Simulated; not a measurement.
# Sb2F6, PBE with spin-orbit coupling: a self-consistent calculation at fixed positions

Program: an electronic-structure code (development build), plane waves with its own PAW datasets. The cell is strained, with displaced atoms. It was generated, and needn't be a real material.

## Input

Lengths are in Å, energies in eV and positions fractional. Keys for the starting density, mixing and convergence are left out.

```yaml
crystal:
  lattice:
    - [2.557158, 3.878045, 0.030135]
    - [2.477024, -3.824874, 0.007092]
    - [-0.0546, -0.022425, -7.230486]
  atoms:
    - { symbol: Sb, position: [0.213792, 0.768356, 0.759419] }
    - { symbol: Sb, position: [0.781602, 0.213712, 0.267966] }
    - { symbol: F, position: [0.633667, 0.724867, 0.754019] }
    - { symbol: F, position: [0.687214, 0.574304, 0.249824] }
    - { symbol: F, position: [0.02395, 0.452556, 0.918537] }
    - { symbol: F, position: [0.014759, 0.454797, 0.553379] }
    - { symbol: F, position: [0.414929, 0.023708, 0.075064] }
    - { symbol: F, position: [0.471379, 0.0506, 0.451291] }
kpoints:
  mp_grid: { grid: [4, 4, 3], shift: [0.0, 0.0, 0.0] }
magnetization:
  noncollinear: true
  spin_orbit: true
scf:
  occupations: { method: fermi_dirac, width: 0.1047 }
hamiltonian:
  pseudopotentials: { kind: paw_fr }
  xc: pbe
basis:
  ecutwfc: 420
```

## Result

- Free energy: -17825.1345 eV per cell, -2228.1418 eV per atom (its zero depends on the PAW datasets)
- Energy extrapolated to zero smearing: -17825.1345 eV per cell
- Valence electrons: 72
- k-points at the start of the run: 26
- Spin: spinor wavefunctions, with every site's spin moment under 0.01 μB

Electrons near each atom are the smooth valence density's integral over a sphere (radii in Å: Sb 1.40, F 0.96). The spheres may overlap, only waves up to 11 Å⁻¹ are summed, and the values aren't ionic charges.

| Atom | Electrons |
|---|---|
| Sb 1 | 13.46 |
| Sb 2 | 13.39 |
| F 3 | 6.69 |
| F 4 | 6.76 |
| F 5 | 6.81 |
| F 6 | 6.73 |
| F 7 | 6.69 |
| F 8 | 6.75 |

Long-wave Fourier components of the smooth valence density, as the integral over the cell of the density times exp(-iG·r), in electrons:

| h k l | d, Å | Re | Im |
|---|---|---|---|
| 0 0 1 | 7.230 | -1.42 | 0.50 |
| 1 0 0 | 4.254 | -1.12 | 4.61 |
| 0 1 0 | 4.173 | -2.55 | 2.65 |
| 1 -1 0 | 3.851 | -30.3 | -1.77 |
| 1 0 -1 | 3.692 | -19.1 | -11.0 |
| 1 0 1 | 3.641 | 19.6 | 3.91 |
| 0 1 -1 | 3.629 | 22.3 | 8.49 |
| 0 0 2 | 3.615 | -15.4 | 3.57 |
| 0 1 1 | 3.600 | -22.0 | -2.81 |
| 1 -1 -1 | 3.407 | 6.01 | -0.37 |
| 1 -1 1 | 3.390 | -2.08 | -1.66 |
| 1 0 -2 | 2.776 | 4.09 | -14.0 |
| 0 1 -2 | 2.745 | 1.81 | -9.42 |
| 1 0 2 | 2.733 | -0.47 | -9.35 |

This state isn't known to be the ground state.
